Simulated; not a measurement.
# As2Sb2Be2, PBE: a self-consistent calculation at fixed positions

Program: an electronic-structure code (development build), plane waves with its own PAW datasets. The cell is a known structure type with other elements put in, at an estimated volume. It was generated, and needn't be a real material.

## Input

Lengths are in Å, energies in eV and positions fractional. Keys for the starting density, mixing and convergence are left out.

```yaml
crystal:
  lattice:
    - [4.180563, 0.0, 0.0]
    - [0.0, 4.180563, 0.0]
    - [0.0, 0.0, 6.934896]
  atoms:
    - { symbol: As, position: [0.0, 0.5, 0.7783] }
    - { symbol: As, position: [0.5, 0.0, 0.2217] }
    - { symbol: Sb, position: [0.0, 0.5, 0.353] }
    - { symbol: Sb, position: [0.5, 0.0, 0.647] }
    - { symbol: Be, position: [0.0, 0.0, 0.0] }
    - { symbol: Be, position: [0.5, 0.5, 0.0] }
kpoints:
  mp_grid: { grid: [4, 4, 3], shift: [0.0, 0.0, 0.5] }
magnetization:
  spin_polarized: false
scf:
  occupations: { method: fermi_dirac }
  lower_state_search: "off"
hamiltonian:
  pseudopotentials: { kind: paw }
  xc: pbe
basis:
  ecutwfc: 420
```

## Result

- Free energy: -22864.1597 eV per cell, -3810.6933 eV per atom (its zero depends on the PAW datasets)
- Energy extrapolated to zero smearing: -22864.1335 eV per cell
- Valence electrons: 64
- k-points at the start of the run: 12
- Spin: not polarised

Electrons near each atom are the smooth valence density's integral over a sphere (radii in Å: As 1.40, Sb 1.40, Be 1.31). The spheres may overlap, only waves up to 11 Å⁻¹ are summed, and the values aren't ionic charges.

| Atom | Electrons |
|---|---|
| As 1 | 13.97 |
| As 2 | 13.97 |
| Sb 3 | 12.90 |
| Sb 4 | 12.90 |
| Be 5 | 1.48 |
| Be 6 | 1.48 |

Long-wave Fourier components of the smooth valence density, as its integral over the cell times exp(-iG·r), in electrons:

| h k l | d, Å | Re | Im |
|---|---|---|---|
| 0 0 1 | 6.935 | -8.07 | 0.00 |
| 0 1 1 | 3.580 | 0.00 | -5.86 |
| 0 1 -1 | 3.580 | 0.00 | 5.86 |
| 1 0 1 | 3.580 | 0.00 | 5.86 |
| 1 0 -1 | 3.580 | 0.00 | -5.86 |
| 0 0 2 | 3.467 | -24.4 | 0.00 |
| 1 1 0 | 2.956 | -36.4 | 0.00 |
| 1 -1 0 | 2.956 | -36.4 | 0.00 |
| 1 1 1 | 2.719 | 7.06 | 0.00 |
| 1 1 -1 | 2.719 | 7.06 | 0.00 |
| 1 -1 1 | 2.719 | 7.06 | 0.00 |
| 1 -1 -1 | 2.719 | 7.06 | 0.00 |
| 0 1 2 | 2.669 | 0.00 | -21.7 |
| 0 1 -2 | 2.669 | 0.00 | 21.7 |

This state isn't known to be the ground state.
